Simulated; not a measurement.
# Na2O4Co2, PBE with spin-orbit coupling: a self-consistent calculation at fixed positions

Program: an electronic-structure code (development build), plane waves with its own PAW datasets. The cell is a known structure type with other elements put in, at an estimated volume. It was generated, and needn't be a real material.

## Input

Lengths are in Å, energies in eV and positions fractional. Keys for the starting density, mixing and convergence are left out.

```yaml
crystal:
  lattice:
    - [3.170009, 1.371282, 0.0]
    - [-3.170009, 4.113844, 0.0]
    - [-0.053685, -1.371281, -5.234537]
  atoms:
    - { symbol: Na, position: [0.25, 0.75, 0.5] }
    - { symbol: Na, position: [0.75, 0.25, 0.5] }
    - { symbol: O, position: [0.2228, 0.3333, 0.2227] }
    - { symbol: O, position: [0.7228, 0.8333, 0.2227] }
    - { symbol: O, position: [0.2772, 0.1667, 0.7773] }
    - { symbol: O, position: [0.7772, 0.6667, 0.7773] }
    - { symbol: Co, position: [0.0, 0.0, 0.0], spin: 3, spin_axis: [-0.00992, -0.2534, -0.96731] }
    - { symbol: Co, position: [0.5, 0.5, 0.0], spin: -3, spin_axis: [-0.00992, -0.2534, -0.96731] }
kpoints:
  mp_grid: { grid: [5, 4, 4], shift: [0.0, 0.0, 0.0] }
magnetization:
  noncollinear: true
  spin_orbit: true
scf:
  occupations: { method: fermi_dirac }
hamiltonian:
  pseudopotentials: { kind: paw_fr }
  xc: pbe
basis:
  ecutwfc: 420
```

## Result

- Free energy: -15495.1064 eV per cell, -1936.8883 eV per atom (its zero depends on the PAW datasets)
- Energy extrapolated to zero smearing: -15495.0441 eV per cell
- Valence electrons: 76
- k-points at the start of the run: 42
- Spin: spinor wavefunctions
- Total spin moment of the cell: about (0.0, 0.0, 0.0) μB

Electrons near each atom are the smooth valence density's integral over a sphere (radii in Å: Na 1.40, O 0.95, Co 1.39). The spheres may overlap, only waves up to 11 Å⁻¹ are summed, and the values aren't ionic charges. The spin moments are the program's own, under a smooth weight round each atom that overlaps its neighbours', so an atom can show some of a neighbour's spin and they needn't add up to the total.

| Atom | Electrons | Spin moment (x, y, z), μB |
|---|---|---|
| Na 1 | 8.47 | 0.00, 0.00, 0.00 |
| Na 2 | 8.47 | 0.00, 0.00, 0.00 |
| O 3 | 5.68 | 0.00, 0.00, 0.00 |
| O 4 | 5.68 | 0.00, 0.00, 0.00 |
| O 5 | 5.68 | 0.00, 0.00, 0.00 |
| O 6 | 5.68 | 0.00, 0.00, 0.00 |
| Co 7 | 17.75 | -0.26, 0.85, -1.12 |
| Co 8 | 17.75 | 0.26, -0.85, 1.12 |

Long-wave Fourier components of the smooth valence density, as the integral over the cell of the density times exp(-iG·r), in electrons:

| h k l | d, Å | Re | Im |
|---|---|---|---|
| 0 0 1 | 5.234 | 18.0 | 0.00 |
| 1 -1 0 | 3.170 | 26.0 | 0.00 |
| 1 -1 -1 | 2.724 | 27.9 | 0.00 |
| 1 -1 1 | 2.699 | 48.8 | 0.00 |
| 0 0 2 | 2.617 | 20.4 | 0.00 |
| 1 1 -1 | 2.450 | 2.43 | 0.00 |
| 0 2 0 | 2.450 | 2.44 | 0.00 |
| 1 1 0 | 2.445 | 20.0 | 0.00 |
| 0 2 -1 | 2.445 | 20.0 | 0.00 |
| 0 2 1 | 2.045 | 39.9 | 0.00 |
| 1 1 -2 | 2.045 | 39.9 | 0.00 |
| 1 1 1 | 2.038 | 10.9 | 0.00 |
| 0 2 -2 | 2.038 | 10.9 | 0.00 |
| 1 -1 -2 | 2.029 | -2.80 | 0.00 |

This state isn't known to be the ground state.
